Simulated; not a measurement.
# K2OsBr6, a composed functional: a self-consistent calculation at fixed positions

Program: an electronic-structure code (development build), plane waves with its own PAW datasets. The cell is strained, with displaced atoms. It was generated, and needn't be a real material.

## Input

Lengths are in Å, energies in eV and positions fractional. Keys for the starting density, mixing and convergence are left out.

```yaml
crystal:
  lattice:
    - [0.036745, 5.248409, 5.083047]
    - [5.161547, 0.02097, 5.098823]
    - [5.194536, 5.297174, -0.012019]
  atoms:
    - { symbol: K, position: [0.236196, 0.272376, 0.239279] }
    - { symbol: K, position: [0.759807, 0.76088, 0.731397] }
    - { symbol: Os, position: [0.993979, 0.995699, 0.008103] }
    - { symbol: Br, position: [0.749087, 0.253352, 0.256749] }
    - { symbol: Br, position: [0.242533, 0.756276, 0.237171] }
    - { symbol: Br, position: [0.249746, 0.747648, 0.757604] }
    - { symbol: Br, position: [0.751501, 0.228308, 0.758604] }
    - { symbol: Br, position: [0.259163, 0.227387, 0.756232] }
    - { symbol: Br, position: [0.759375, 0.743935, 0.257076] }
kpoints:
  mp_grid: { grid: [2, 2, 2], shift: [0, 0, 0] }
magnetization:
  spin_polarized: false
scf:
  occupations: { method: methfessel_paxton, width: 0.0828 }
hamiltonian:
  pseudopotentials: { kind: paw }
  xc: { exchange: pbesol, correlation: pbesol, exx: { coeff: 0.051 } }
basis:
  ecutwfc: 420
```

## Result

The hybrid ran on the mesh above. Its free energy and density were then corrected to a 3×3×3 mesh, by adding the change that a PBEsol run showed between the two meshes.

- Free energy: -30737.9177 eV per cell, -3415.3242 eV per atom (its zero depends on the PAW datasets)
- Valence electrons: 76
- k-points at the start of the run: 8
- Spin: not polarised

Electrons near each atom are the smooth valence density's integral over a sphere (radii in Å: K 1.40, Os 1.40, Br 1.40). The spheres may overlap, only waves up to 11 Å⁻¹ are summed, and the values aren't ionic charges.

| Atom | Electrons |
|---|---|
| K 1 | 7.78 |
| K 2 | 7.78 |
| Os 3 | 14.58 |
| Br 4 | 6.03 |
| Br 5 | 6.08 |
| Br 6 | 6.05 |
| Br 7 | 6.04 |
| Br 8 | 6.06 |
| Br 9 | 6.09 |

Long-wave Fourier components of the smooth valence density, as its integral over the cell times exp(-iG·r), in electrons:

| h k l | d, Å | Re | Im |
|---|---|---|---|
| 0 0 1 | 6.007 | 14.0 | -0.69 |
| 1 1 1 | 5.989 | 13.9 | 0.19 |
| 0 1 0 | 5.957 | 14.4 | 0.51 |
| 1 0 0 | 5.933 | 14.9 | 0.52 |
| 1 0 1 | 5.262 | 9.41 | -3.48 |
| 0 1 1 | 5.159 | 9.16 | 1.51 |
| 1 1 0 | 5.097 | 9.20 | 2.50 |
| 1 1 2 | 3.709 | 14.6 | 0.27 |
| 0 1 -1 | 3.671 | 14.4 | -2.45 |
| 1 -1 0 | 3.659 | 14.3 | 0.55 |
| 2 1 1 | 3.651 | 14.5 | 0.16 |
| 1 2 1 | 3.627 | 14.4 | -0.07 |
| 1 0 -1 | 3.624 | 14.3 | -0.18 |
| 1 0 2 | 3.174 | 8.20 | -0.72 |

This state isn't known to be the ground state.
